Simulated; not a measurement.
# O6CoReSr2, PBE: a self-consistent calculation at fixed positions

Program: an electronic-structure code (development build), plane waves with its own PAW datasets. The cell is disordered. It was generated, and needn't be a real material.

## Input

Lengths are in Å, energies in eV and positions fractional. Keys for the starting density, mixing and convergence are left out.

```yaml
crystal:
  lattice:
    - [4.352413, -0.25056, -0.944794]
    - [-0.545232, 5.637495, 0.744887]
    - [0.884797, -0.869922, 4.887029]
  atoms:
    - { symbol: O, position: [0.889484, 0.891172, 0.933812] }
    - { symbol: O, position: [0.689213, 0.214867, 0.099181] }
    - { symbol: O, position: [0.390434, 0.147752, 0.319602] }
    - { symbol: O, position: [0.836289, 0.657441, 0.121387] }
    - { symbol: Co, position: [0.093104, 0.922946, 0.536637], spin: 3.0 }
    - { symbol: Re, position: [0.63422, 0.093812, 0.683614], spin: 2.0 }
    - { symbol: Sr, position: [0.34828, 0.7098, 0.96755] }
    - { symbol: Sr, position: [0.054722, 0.428037, 0.435245] }
    - { symbol: O, position: [0.263906, 0.245383, 0.861835] }
    - { symbol: O, position: [0.562523, 0.456365, 0.634336] }
kpoints:
  mp_grid: { grid: [4, 3, 4], shift: [0.5, 0.5, 0.5] }
magnetization:
  spin_polarized: true
scf:
  occupations: { method: fermi_dirac }
hamiltonian:
  pseudopotentials: { kind: paw }
  xc: pbe
basis:
  ecutwfc: 420
```

## Result

- Free energy: -26475.4869 eV per cell, -2647.5487 eV per atom (its zero depends on the PAW datasets)
- Energy extrapolated to zero smearing: -26475.4020 eV per cell
- Valence electrons: 88
- k-points at the start of the run: 24
- Spin: collinear
- Total spin moment of the cell: about 2.2 μB

Electrons near each atom are the smooth valence density's integral over a sphere (radii in Å: O 0.95, Co 1.39, Re 1.40, Sr 1.40). The spheres may overlap, only waves up to 11 Å⁻¹ are summed, and the values aren't ionic charges. The spin moments are the program's own, from other spheres that don't overlap.

| Atom | Electrons | Spin moment, μB |
|---|---|---|
| O 1 | 5.53 | 0.02 |
| O 2 | 5.46 | 0.00 |
| O 3 | 5.53 | 0.03 |
| O 4 | 5.52 | 0.00 |
| Co 5 | 16.60 | 1.29 |
| Re 6 | 13.61 | -0.02 |
| Sr 7 | 8.31 | 0.00 |
| Sr 8 | 8.33 | 0.00 |
| O 9 | 5.44 | 0.51 |
| O 10 | 5.57 | 0.32 |

Long-wave Fourier components of the smooth valence density, as its integral over the cell times exp(-iG·r), in electrons:

| h k l | d, Å | Re | Im |
|---|---|---|---|
| 0 1 0 | 5.611 | 15.5 | -4.37 |
| 0 0 1 | 5.030 | -8.17 | 11.4 |
| 1 0 0 | 4.388 | 2.62 | -1.31 |
| 0 1 -1 | 3.874 | -8.82 | -3.55 |
| 1 -1 0 | 3.801 | 0.36 | -14.7 |
| 0 1 1 | 3.628 | -6.07 | 13.5 |
| 1 0 -1 | 3.367 | -7.49 | 13.2 |
| 1 0 1 | 3.250 | -8.40 | 2.89 |
| 1 1 0 | 3.192 | 7.13 | 12.2 |
| 1 -1 1 | 3.053 | -3.84 | 13.8 |
| 1 -1 -1 | 3.012 | 3.04 | 6.69 |
| 0 2 0 | 2.805 | 2.49 | 0.75 |
| 1 1 -1 | 2.776 | -1.29 | -6.41 |
| 1 1 1 | 2.621 | -12.0 | 11.3 |

This state isn't known to be the ground state.
